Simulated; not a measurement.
# Bi2O9SrTa2, r2SCAN: a self-consistent calculation at fixed positions

Program: an electronic-structure code (development build), plane waves with its own PAW datasets. The cell is strained, with displaced atoms. It was generated, and needn't be a real material.

## Input

Lengths are in Å, energies in eV and positions fractional. Keys for the starting density, mixing and convergence are left out.

```yaml
crystal:
  lattice:
    - [-2.18994311, 1.98644189, 12.94312956]
    - [1.72228589, -2.04009675, 12.87846536]
    - [2.18995822, 2.04011186, -12.95151006]
  atoms:
    - { symbol: Bi, position: [0.20559145, 0.20175623, 0.00646014] }
    - { symbol: Bi, position: [0.79893661, 0.79854141, 0.00067516] }
    - { symbol: O, position: [0.49782014, 0.49814668, 0.99649219] }
    - { symbol: O, position: [0.35040845, 0.35128343, 0.00342426] }
    - { symbol: O, position: [0.64802579, 0.65451149, 0.99907891] }
    - { symbol: Sr, position: [0.00193726, 0.00417947, 0.00490773] }
    - { symbol: O, position: [0.74982131, 0.24344504, 0.49489917] }
    - { symbol: O, position: [0.24571105, 0.75129372, 0.49643274] }
    - { symbol: O, position: [0.57730094, 0.07472806, 0.49954829] }
    - { symbol: O, position: [0.07777148, 0.56970482, 0.4970061] }
    - { symbol: O, position: [0.42478511, 0.9262081, 0.50290307] }
    - { symbol: O, position: [0.92460284, 0.42266019, 0.4984421] }
    - { symbol: Ta, position: [0.40702878, 0.41417182, 0.99304467] }
    - { symbol: Ta, position: [0.58857477, 0.5838593, 0.00040772] }
kpoints:
  mp_grid: { grid: [5, 5, 6], shift: [0.5, 0.0, 0.5] }
magnetization:
  spin_polarized: false
scf:
  occupations: { method: fermi_dirac }
  lower_state_search: "off"
hamiltonian:
  pseudopotentials: { kind: paw }
  xc: r2scan
basis:
  ecutwfc: 500
```

## Result

- Free energy: -53393.4950 eV per cell, -3813.8211 eV per atom (its zero depends on the PAW datasets)
- Energy extrapolated to zero smearing: -53393.4828 eV per cell
- Valence electrons: 120
- k-points at the start of the run: 75
- Spin: not polarised

Electrons near each atom are the smooth valence density's integral over a sphere (radii in Å: Bi 1.40, O 0.95, Sr 1.40, Ta 1.40). The spheres may overlap, only waves up to 11 Å⁻¹ are summed, and the values aren't ionic charges.

| Atom | Electrons |
|---|---|
| Bi 1 | 12.45 |
| Bi 2 | 12.46 |
| O 3 | 5.71 |
| O 4 | 5.90 |
| O 5 | 5.88 |
| Sr 6 | 8.01 |
| O 7 | 5.66 |
| O 8 | 5.66 |
| O 9 | 5.84 |
| O 10 | 5.79 |
| O 11 | 5.84 |
| O 12 | 5.79 |
| Ta 13 | 12.39 |
| Ta 14 | 12.30 |

Long-wave Fourier components of the smooth valence density, as the integral over the cell of the density times exp(-iG·r), in electrons:

| h k l | d, Å | Re | Im |
|---|---|---|---|
| 1 1 -1 | 12.904 | 1.95 | -0.23 |
| 2 2 -2 | 6.452 | 5.05 | 0.24 |
| 3 3 -3 | 4.301 | -22.1 | -0.21 |
| 0 1 -1 | 3.981 | -13.4 | 0.54 |
| 1 0 0 | 3.976 | -13.5 | -0.46 |
| 1 0 -1 | 3.887 | -13.4 | 0.43 |
| 0 1 0 | 3.845 | -13.1 | -0.45 |
| 1 2 -2 | 3.653 | -3.84 | -0.55 |
| 2 1 -1 | 3.641 | -3.12 | -0.09 |
| 2 1 -2 | 3.610 | -3.63 | -0.04 |
| 1 2 -1 | 3.511 | -4.11 | -0.63 |
| 4 4 -4 | 3.226 | -11.6 | -0.41 |
| 2 3 -3 | 3.181 | 28.1 | 0.28 |
| 3 2 -3 | 3.174 | 28.4 | 0.20 |

This state isn't known to be the ground state.
